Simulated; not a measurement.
# S4Ti2, a composed functional: a self-consistent calculation at fixed positions

Program: an electronic-structure code (development build), plane waves with its own PAW datasets. The cell is a known structure type with other elements put in, at an estimated volume. It was generated, and needn't be a real material.

## Input

Lengths are in Å, energies in eV and positions fractional. Keys for the starting density, mixing and convergence are left out.

```yaml
crystal:
  lattice:
    - [4.290036, 0.0, 0.0]
    - [0.0, 4.290036, 0.0]
    - [0.0, 0.0, 6.190384]
  atoms:
    - { symbol: S, position: [0.0, 0.5, 0.201] }
    - { symbol: S, position: [0.0, 0.5, 0.701] }
    - { symbol: S, position: [0.5, 0.0, 0.299] }
    - { symbol: S, position: [0.5, 0.0, 0.799] }
    - { symbol: Ti, position: [0.0, 0.0, 0.0], spin: 1.0 }
    - { symbol: Ti, position: [0.5, 0.5, 0.5], spin: 1.0 }
kpoints:
  mp_grid: { grid: [3, 3, 2], shift: [0, 0, 0] }
magnetization:
  spin_polarized: true
scf:
  occupations: { method: fermi_dirac }
hamiltonian:
  pseudopotentials: { kind: paw }
  xc:
    exchange: pbe
    correlation: pbe
    exx: [{ coeff: 0.361, omega: 0.917 }, { coeff: 0.068 }]
basis:
  ecutwfc: 420
```

## Result

The hybrid ran on the mesh above. Its free energy and density were then corrected to a 4×4×3 mesh, by adding the change that a PBE run showed between the two meshes.

- Free energy: -8615.1474 eV per cell, -1435.8579 eV per atom (its zero depends on the PAW datasets)
- Valence electrons: 48
- k-points at the start of the run: 6
- Spin: collinear, with every site's spin moment under 0.01 μB

Electrons near each atom are the smooth valence density's integral over a sphere (radii in Å: S 1.32, Ti 1.40). The spheres may overlap, only waves up to 11 Å⁻¹ are summed, and the values aren't ionic charges.

| Atom | Electrons |
|---|---|
| S 1 | 5.35 |
| S 2 | 5.35 |
| S 3 | 5.35 |
| S 4 | 5.35 |
| Ti 5 | 10.66 |
| Ti 6 | 10.66 |

Long-wave Fourier components of the smooth valence density, as its integral over the cell times exp(-iG·r), in electrons:

| h k l | d, Å | Re | Im |
|---|---|---|---|
| 0 1 1 | 3.526 | 16.0 | 0.00 |
| 0 1 -1 | 3.526 | 16.0 | 0.00 |
| 1 0 1 | 3.526 | 16.0 | 0.00 |
| 1 0 -1 | 3.526 | 16.0 | 0.00 |
| 0 0 2 | 3.095 | 5.69 | 0.00 |
| 1 1 0 | 3.034 | 3.58 | 0.00 |
| 1 -1 0 | 3.034 | 3.58 | 0.00 |
| 0 1 2 | 2.510 | 0.00 | 4.25 |
| 0 1 -2 | 2.510 | 0.00 | -4.25 |
| 1 0 2 | 2.510 | 0.00 | -4.25 |
| 1 0 -2 | 2.510 | 0.00 | 4.25 |
| 1 1 2 | 2.167 | 14.2 | 0.00 |
| 1 1 -2 | 2.167 | 14.2 | 0.00 |
| 1 -1 2 | 2.167 | 14.2 | 0.00 |

This state isn't known to be the ground state.
